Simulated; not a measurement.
# ReN2F6, PBE: a self-consistent calculation at fixed positions

Program: an electronic-structure code (development build), plane waves with its own PAW datasets. The cell is strained, with displaced atoms. It was generated, and needn't be a real material.

## Input

Lengths are in Å, energies in eV and positions fractional. Keys for the starting density, mixing and convergence are left out.

```yaml
crystal:
  lattice:
    - [3.038147, 5.198622, -0.022619]
    - [-3.095646, 5.231818, 0.047262]
    - [-0.054371, 0.01107, 4.710107]
  atoms:
    - { symbol: Re, position: [0.987644, 0.011007, 0.971726] }
    - { symbol: "N", position: [0.691031, 0.651117, 0.708248] }
    - { symbol: "N", position: [0.356422, 0.310837, 0.319634] }
    - { symbol: F, position: [0.30665, 0.852444, 0.2366] }
    - { symbol: F, position: [0.83993, 0.330764, 0.206896] }
    - { symbol: F, position: [0.8423, 0.853059, 0.226813] }
    - { symbol: F, position: [0.163513, 0.15377, 0.750233] }
    - { symbol: F, position: [0.152673, 0.702848, 0.7514] }
    - { symbol: F, position: [0.673465, 0.15671, 0.746502] }
kpoints:
  mp_grid: { grid: [4, 4, 4], shift: [0.0, 0.0, 0.5] }
magnetization:
  spin_polarized: false
scf:
  occupations: { method: fermi_dirac }
  lower_state_search: "off"
hamiltonian:
  pseudopotentials: { kind: paw }
  xc: pbe
basis:
  ecutwfc: 420
```

## Result

- Free energy: -16467.6634 eV per cell, -1829.7404 eV per atom (its zero depends on the PAW datasets)
- Energy extrapolated to zero smearing: -16467.2589 eV per cell
- Valence electrons: 67
- k-points at the start of the run: 32
- Spin: not polarised

Electrons near each atom are the smooth valence density's integral over a sphere (radii in Å: Re 1.40, N 1.02, F 0.96). The spheres may overlap, only waves up to 11 Å⁻¹ are summed, and the values aren't ionic charges.

| Atom | Electrons |
|---|---|
| Re 1 | 13.61 |
| N 2 | 3.96 |
| N 3 | 3.95 |
| F 4 | 6.57 |
| F 5 | 6.57 |
| F 6 | 6.60 |
| F 7 | 6.61 |
| F 8 | 6.61 |
| F 9 | 6.61 |

Long-wave Fourier components of the smooth valence density, as its integral over the cell times exp(-iG·r), in electrons:

| h k l | d, Å | Re | Im |
|---|---|---|---|
| 0 1 0 | 5.311 | 17.5 | -1.09 |
| 1 0 0 | 5.261 | 16.1 | 1.20 |
| 1 1 0 | 5.215 | 15.9 | 0.00 |
| 0 0 1 | 4.709 | 11.1 | 2.41 |
| 0 1 1 | 3.563 | 12.8 | 1.27 |
| 1 0 -1 | 3.540 | 8.47 | 0.55 |
| 1 1 1 | 3.503 | 7.60 | -0.09 |
| 1 1 -1 | 3.487 | 14.0 | -2.92 |
| 0 1 -1 | 3.486 | 7.06 | -1.51 |
| 1 0 1 | 3.479 | 14.2 | 4.23 |
| 1 -1 0 | 3.066 | 3.57 | -2.81 |
| 1 2 0 | 3.039 | 3.95 | 2.78 |
| 2 1 0 | 3.010 | 3.42 | -1.47 |
| 0 2 0 | 2.656 | -9.26 | 0.18 |

This state isn't known to be the ground state.
